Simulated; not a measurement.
# K2F2O4S2, a composed functional: a self-consistent calculation at fixed positions

Program: an electronic-structure code (development build), plane waves with its own PAW datasets. The cell is a known structure type with other elements put in, then strained and with its atoms displaced. It was generated, and needn't be a real material.

## Input

Lengths are in Å, energies in eV and positions fractional. Keys for the starting density, mixing and convergence are left out.

```yaml
crystal:
  lattice:
    - [7.252809, -0.098871, 0.003973]
    - [-0.08088, 5.662411, -0.002321]
    - [-1.439889, 0.017834, 4.415285]
  atoms:
    - { symbol: K, position: [0.281964, 0.218532, 0.179477] }
    - { symbol: K, position: [0.733335, 0.726701, 0.885754] }
    - { symbol: F, position: [0.897551, 0.253808, 0.793558] }
    - { symbol: F, position: [0.11952, 0.767988, 0.242186] }
    - { symbol: O, position: [0.679899, 0.042926, 0.308483] }
    - { symbol: O, position: [0.316837, 0.552751, 0.688963] }
    - { symbol: O, position: [0.319817, 0.933379, 0.652798] }
    - { symbol: O, position: [0.678949, 0.46577, 0.286321] }
    - { symbol: S, position: [0.834914, 0.256279, 0.430624] }
    - { symbol: S, position: [0.167762, 0.734847, 0.580608] }
kpoints:
  mp_grid: { grid: [3, 3, 4], shift: [0.5, 0.0, 0.5] }
magnetization:
  spin_polarized: false
scf:
  occupations: { method: gaussian, width: 0.2185 }
  lower_state_search: "off"
hamiltonian:
  pseudopotentials: { kind: paw }
  xc: { exchange: { pbe: 0.32, rpbe: 0.68 }, correlation: lyp }
basis:
  ecutwfc: 420
```

## Result

- Free energy: -8793.2792 eV per cell, -879.3279 eV per atom (its zero depends on the PAW datasets)
- Energy extrapolated to zero smearing: -8793.2792 eV per cell
- Valence electrons: 68
- k-points at the start of the run: 18
- Spin: not polarised

Electrons near each atom are the smooth valence density's integral over a sphere (radii in Å: K 1.40, F 0.96, O 0.95, S 1.32). The spheres may overlap, only waves up to 11 Å⁻¹ are summed, and the values aren't ionic charges.

| Atom | Electrons |
|---|---|
| K 1 | 7.81 |
| K 2 | 7.83 |
| F 3 | 6.80 |
| F 4 | 6.90 |
| O 5 | 5.71 |
| O 6 | 5.89 |
| O 7 | 5.88 |
| O 8 | 5.68 |
| S 9 | 7.07 |
| S 10 | 8.61 |

Long-wave Fourier components of the smooth valence density, as its integral over the cell times exp(-iG·r), in electrons:

| h k l | d, Å | Re | Im |
|---|---|---|---|
| 1 0 0 | 6.895 | 2.86 | -0.57 |
| 0 1 0 | 5.661 | 0.12 | 1.44 |
| 1 -1 0 | 4.434 | -7.30 | -2.09 |
| 0 0 1 | 4.416 | -5.18 | -2.39 |
| 1 0 -1 | 4.386 | -2.33 | 3.11 |
| 1 1 0 | 4.319 | 7.20 | -2.90 |
| 1 -1 -1 | 3.495 | 25.4 | 1.40 |
| 0 1 -1 | 3.483 | 4.31 | 2.38 |
| 0 1 1 | 3.481 | -6.81 | -3.19 |
| 2 0 0 | 3.447 | -23.9 | 0.75 |
| 1 1 -1 | 3.440 | -20.1 | -2.80 |
| 1 0 1 | 3.285 | 3.58 | 5.40 |
| 2 0 -1 | 3.248 | 20.2 | -2.41 |
| 2 -1 0 | 2.980 | -13.2 | 2.32 |

This state isn't known to be the ground state.
